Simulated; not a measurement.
# LiSi3Pd, PBE: a self-consistent calculation at fixed positions

Program: an electronic-structure code (development build), plane waves with its own PAW datasets. The cell is strained, with displaced atoms. It was generated, and needn't be a real material.

## Input

Lengths are in Å, energies in eV and positions fractional. Keys for the starting density, mixing and convergence are left out.

```yaml
crystal:
  lattice:
    - [0.074823, 4.102538, -0.006056]
    - [4.156314, 0.074823, 0.184624]
    - [1.880868, 2.096379, -5.306292]
  atoms:
    - { symbol: Li, position: [0.624052, 0.647275, 0.708221] }
    - { symbol: Si, position: [0.750507, 0.210153, 0.474863] }
    - { symbol: Si, position: [0.235607, 0.667803, 0.525112] }
    - { symbol: Pd, position: [0.987537, 0.933331, 0.993234] }
    - { symbol: Si, position: [0.432476, 0.403148, 0.233986] }
kpoints:
  mp_grid: { grid: [5, 5, 4], shift: [0.0, 0.0, 0.5] }
magnetization:
  spin_polarized: false
scf:
  occupations: { method: fermi_dirac }
  lower_state_search: "off"
hamiltonian:
  pseudopotentials: { kind: paw }
  xc: pbe
basis:
  ecutwfc: 420
```

## Result

- Free energy: -9081.9818 eV per cell, -1816.3964 eV per atom (its zero depends on the PAW datasets)
- Energy extrapolated to zero smearing: -9081.9310 eV per cell
- Valence electrons: 33
- k-points at the start of the run: 50
- Spin: not polarised

Electrons near each atom are the smooth valence density's integral over a sphere (radii in Å: Li 1.40, Si 1.40, Pd 1.40). The spheres may overlap, only waves up to 11 Å⁻¹ are summed, and the values aren't ionic charges.

| Atom | Electrons |
|---|---|
| Li 1 | 3.27 |
| Si 2 | 3.23 |
| Si 3 | 3.24 |
| Pd 4 | 16.92 |
| Si 5 | 3.39 |

Long-wave Fourier components of the smooth valence density, as its integral over the cell times exp(-iG·r), in electrons:

| h k l | d, Å | Re | Im |
|---|---|---|---|
| 0 0 1 | 5.380 | 9.93 | 0.40 |
| 0 1 0 | 3.985 | 9.35 | 6.17 |
| 1 0 1 | 3.838 | 12.0 | 1.37 |
| 1 0 0 | 3.825 | 10.6 | 1.88 |
| 0 1 1 | 3.757 | 9.61 | 5.67 |
| 1 1 1 | 2.969 | 10.8 | 4.87 |
| 1 -1 0 | 2.862 | 11.6 | -3.04 |
| 0 1 -1 | 2.838 | 13.0 | 4.13 |
| 1 0 2 | 2.707 | 12.5 | 1.66 |
| 1 0 -1 | 2.692 | 12.2 | 0.53 |
| 0 0 2 | 2.690 | 9.72 | -0.07 |
| 1 1 0 | 2.667 | 10.6 | 4.52 |
| 0 1 2 | 2.601 | 11.3 | 4.72 |
| 1 -1 1 | 2.597 | 10.1 | -2.45 |

This state isn't known to be the ground state.
